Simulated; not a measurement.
# Th2Se6Mn2, a composed functional +U: a self-consistent calculation at fixed positions

Program: an electronic-structure code (development build), plane waves with its own PAW datasets. The cell is disordered. It was generated, and needn't be a real material.

## Input

Lengths are in Å, energies in eV and positions fractional. Keys for the starting density, mixing and convergence are left out.

```yaml
crystal:
  lattice:
    - [6.556492, 0.191854, 0.506409]
    - [-1.428029, 5.838277, -1.128817]
    - [-0.199203, -0.412918, 6.277337]
  atoms:
    - { symbol: Th, position: [0.64469, 0.970818, 0.765812] }
    - { symbol: Th, position: [0.538099, 0.270102, 0.341675] }
    - { symbol: Se, position: [0.322689, 0.745873, 0.263895] }
    - { symbol: Se, position: [0.015533, 0.270187, 0.560673] }
    - { symbol: Mn, position: [0.957256, 0.67103, 0.477632] }
    - { symbol: Mn, position: [0.186138, 0.672294, 0.847365] }
    - { symbol: Se, position: [0.516389, 0.471854, 0.850238] }
    - { symbol: Se, position: [0.946225, 0.384506, 0.072581] }
    - { symbol: Se, position: [0.225435, 0.140792, 0.934821] }
    - { symbol: Se, position: [0.72322, 0.814037, 0.215725] }
kpoints:
  mp_grid: { grid: [3, 3, 3], shift: [0.5, 0.5, 0.0] }
magnetization:
  spin_polarized: false
scf:
  occupations: { method: fermi_dirac }
  lower_state_search: "off"
hamiltonian:
  pseudopotentials: { kind: paw }
  xc: { exchange: r2scan, correlation: pbesol }
  hubbard:
    projectors: all-electron-ortho-atomic
    sites: [{ species: Mn, l: d, u_eff: 4.78 }]
basis:
  ecutwfc: 500
```

## Result

- Free energy: -67236.1109 eV per cell, -6723.6111 eV per atom (its zero depends on the PAW datasets)
- Energy extrapolated to zero smearing: -67236.0171 eV per cell
- Valence electrons: 150
- k-points at the start of the run: 14
- Spin: not polarised

Electrons near each atom are the smooth valence density's integral over a sphere (radii in Å: Th 1.40, Se 1.40, Mn 1.40). The spheres may overlap, only waves up to 11 Å⁻¹ are summed, and the values aren't ionic charges.

| Atom | Electrons |
|---|---|
| Th 1 | 8.42 |
| Th 2 | 8.39 |
| Se 3 | 15.06 |
| Se 4 | 15.02 |
| Mn 5 | 14.09 |
| Mn 6 | 14.11 |
| Se 7 | 15.12 |
| Se 8 | 15.12 |
| Se 9 | 15.07 |
| Se 10 | 15.02 |

Eigenvalues of the Hubbard occupation matrices (for one spin):

- Mn 5 3d: 0.03 0.06 0.87 0.95 0.96
- Mn 6 3d: 0.04 0.07 0.90 0.94 0.96

Long-wave Fourier components of the smooth valence density, as its integral over the cell times exp(-iG·r), in electrons:

| h k l | d, Å | Re | Im |
|---|---|---|---|
| 1 0 0 | 6.419 | 11.6 | -7.94 |
| 0 0 1 | 6.111 | 13.6 | -1.42 |
| 0 1 0 | 5.799 | -17.7 | 6.85 |
| 1 -1 0 | 4.854 | -8.75 | 9.60 |
| 0 1 -1 | 4.811 | -20.4 | -0.99 |
| 1 0 -1 | 4.447 | -26.2 | -13.6 |
| 1 0 1 | 4.405 | 0.43 | -11.3 |
| 1 -1 1 | 4.210 | 8.65 | 10.1 |
| 1 1 0 | 3.905 | -8.48 | -7.32 |
| 0 1 1 | 3.784 | 14.8 | -11.4 |
| 1 1 -1 | 3.568 | 9.29 | -20.9 |
| 1 -1 -1 | 3.491 | 2.03 | -7.40 |
| 2 0 0 | 3.209 | 6.91 | -3.83 |
| 2 -1 0 | 3.105 | -26.5 | 20.0 |

This state isn't known to be the ground state.
